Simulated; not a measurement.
# Bi2Cd2I2Se4, PBE: a self-consistent calculation at fixed positions

Program: an electronic-structure code (development build), plane waves with its own PAW datasets. The cell matches entry 4001496 of the Crystallography Open Database, at 0.985 times its volume per atom.

## Input

Lengths are in Å, energies in eV and positions fractional. Keys for the starting density, mixing and convergence are left out.

```yaml
crystal:
  lattice:
    - [0.0, 4.171399, 0.0]
    - [6.795938, -2.0857, 0.0]
    - [0.155781, 0.0, -10.141714]
  atoms:
    - { symbol: Bi, position: [0.28679, 0.57358, 0.31286] }
    - { symbol: Bi, position: [0.71321, 0.42642, 0.68714] }
    - { symbol: Cd, position: [0.0, 0.0, 0.5] }
    - { symbol: Cd, position: [0.0, 0.0, 0.0] }
    - { symbol: I, position: [0.36088, 0.72176, 0.9234] }
    - { symbol: I, position: [0.63912, 0.27824, 0.0766] }
    - { symbol: Se, position: [0.92128, 0.84256, 0.25835] }
    - { symbol: Se, position: [0.07872, 0.15744, 0.74165] }
    - { symbol: Se, position: [0.35803, 0.71606, 0.55798] }
    - { symbol: Se, position: [0.64197, 0.28394, 0.44202] }
kpoints:
  mp_grid: { grid: [5, 3, 2], shift: [0.0, 0.5, 0.5] }
magnetization:
  spin_polarized: false
scf:
  occupations: { method: fermi_dirac }
  lower_state_search: "off"
hamiltonian:
  pseudopotentials: { kind: paw }
  xc: pbe
basis:
  ecutwfc: 420
```

## Result

- Free energy: -78208.6761 eV per cell, -7820.8676 eV per atom (its zero depends on the PAW datasets)
- Energy extrapolated to zero smearing: -78208.6760 eV per cell
- Valence electrons: 168
- k-points at the start of the run: 15
- Spin: not polarised

Electrons near each atom are the smooth valence density's integral over a sphere (radii in Å: Bi 1.40, Cd 1.40, I 1.40, Se 1.40). The spheres may overlap, only waves up to 11 Å⁻¹ are summed, and the values aren't ionic charges.

| Atom | Electrons |
|---|---|
| Bi 1 | 12.69 |
| Bi 2 | 12.69 |
| Cd 3 | 18.64 |
| Cd 4 | 18.64 |
| I 5 | 15.12 |
| I 6 | 15.12 |
| Se 7 | 15.01 |
| Se 8 | 15.01 |
| Se 9 | 15.00 |
| Se 10 | 15.00 |

Long-wave Fourier components of the smooth valence density, as its integral over the cell times exp(-iG·r), in electrons:

| h k l | d, Å | Re | Im |
|---|---|---|---|
| 0 0 1 | 10.142 | -12.5 | 0.00 |
| 0 1 0 | 6.795 | 18.0 | 0.00 |
| 0 1 1 | 5.686 | 19.1 | 0.00 |
| 0 1 -1 | 5.606 | -1.98 | 0.00 |
| 0 0 2 | 5.071 | 27.0 | 0.00 |
| 0 1 2 | 4.094 | 11.5 | 0.00 |
| 0 1 -2 | 4.034 | 35.8 | 0.00 |
| 1 0 0 | 3.988 | 17.1 | 0.00 |
| 1 -1 0 | 3.988 | 17.1 | 0.00 |
| 1 -1 -1 | 3.717 | 11.2 | 0.00 |
| 1 0 1 | 3.717 | 11.2 | 0.00 |
| 1 0 -1 | 3.705 | -8.45 | 0.00 |
| 1 -1 1 | 3.705 | -8.45 | 0.00 |
| 0 2 0 | 3.398 | -12.1 | 0.00 |

This state isn't known to be the ground state.
